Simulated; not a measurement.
# GaPd, a composed functional: a self-consistent calculation at fixed positions

Program: an electronic-structure code (development build), plane waves with its own PAW datasets. The cell is a known structure type with other elements put in, at an estimated volume. It was generated, and needn't be a real material.

## Input

Lengths are in Å, energies in eV and positions fractional. Keys for the starting density, mixing and convergence are left out.

```yaml
crystal:
  lattice:
    - [3.015808, 0.0, 0.0]
    - [0.0, 3.015808, 0.0]
    - [0.0, 0.0, 3.015808]
  atoms:
    - { symbol: Ga, position: [0.0, 0.0, 0.0] }
    - { symbol: Pd, position: [0.5, 0.5, 0.5] }
kpoints:
  mp_grid: { grid: [4, 4, 4], shift: [0, 0, 0] }
magnetization:
  spin_polarized: false
scf:
  occupations: { method: fermi_dirac }
hamiltonian:
  pseudopotentials: { kind: paw }
  xc:
    exchange: hjs_pbesol
    correlation: pbesol
    exx: { coeff: 0.177, omega: 0.176 }
basis:
  ecutwfc: 420
```

## Result

The hybrid ran on the mesh above. Its free energy and density were then corrected to a 6×6×6 mesh, by adding the change that a PBEsol run showed between the two meshes.

- Free energy: -10674.1686 eV per cell, -5337.0843 eV per atom (its zero depends on the PAW datasets)
- Valence electrons: 31
- k-points at the start of the run: 10
- Spin: not polarised

Electrons near each atom are the smooth valence density's integral over a sphere (radii in Å: Ga 1.40, Pd 1.40). The spheres may overlap, only waves up to 11 Å⁻¹ are summed, and the values aren't ionic charges.

| Atom | Electrons |
|---|---|
| Ga 1 | 12.29 |
| Pd 2 | 17.69 |

Long-wave Fourier components of the smooth valence density, as the integral over the cell of the density times exp(-iG·r), in electrons:

| h k l | d, Å | Re | Im |
|---|---|---|---|
| 0 0 1 | 3.016 | -2.64 | 0.00 |
| 0 1 0 | 3.016 | -2.64 | 0.00 |
| 1 0 0 | 3.016 | -2.64 | 0.00 |
| 0 1 1 | 2.132 | 15.4 | 0.00 |
| 0 1 -1 | 2.132 | 15.4 | 0.00 |
| 1 0 1 | 2.132 | 15.4 | 0.00 |
| 1 0 -1 | 2.132 | 15.4 | 0.00 |
| 1 1 0 | 2.132 | 15.4 | 0.00 |
| 1 -1 0 | 2.132 | 15.4 | 0.00 |
| 1 1 1 | 1.741 | 0.36 | 0.00 |
| 1 1 -1 | 1.741 | 0.36 | 0.00 |
| 1 -1 1 | 1.741 | 0.36 | 0.00 |
| 1 -1 -1 | 1.741 | 0.36 | 0.00 |
| 0 0 2 | 1.508 | 9.70 | 0.00 |

This state isn't known to be the ground state.
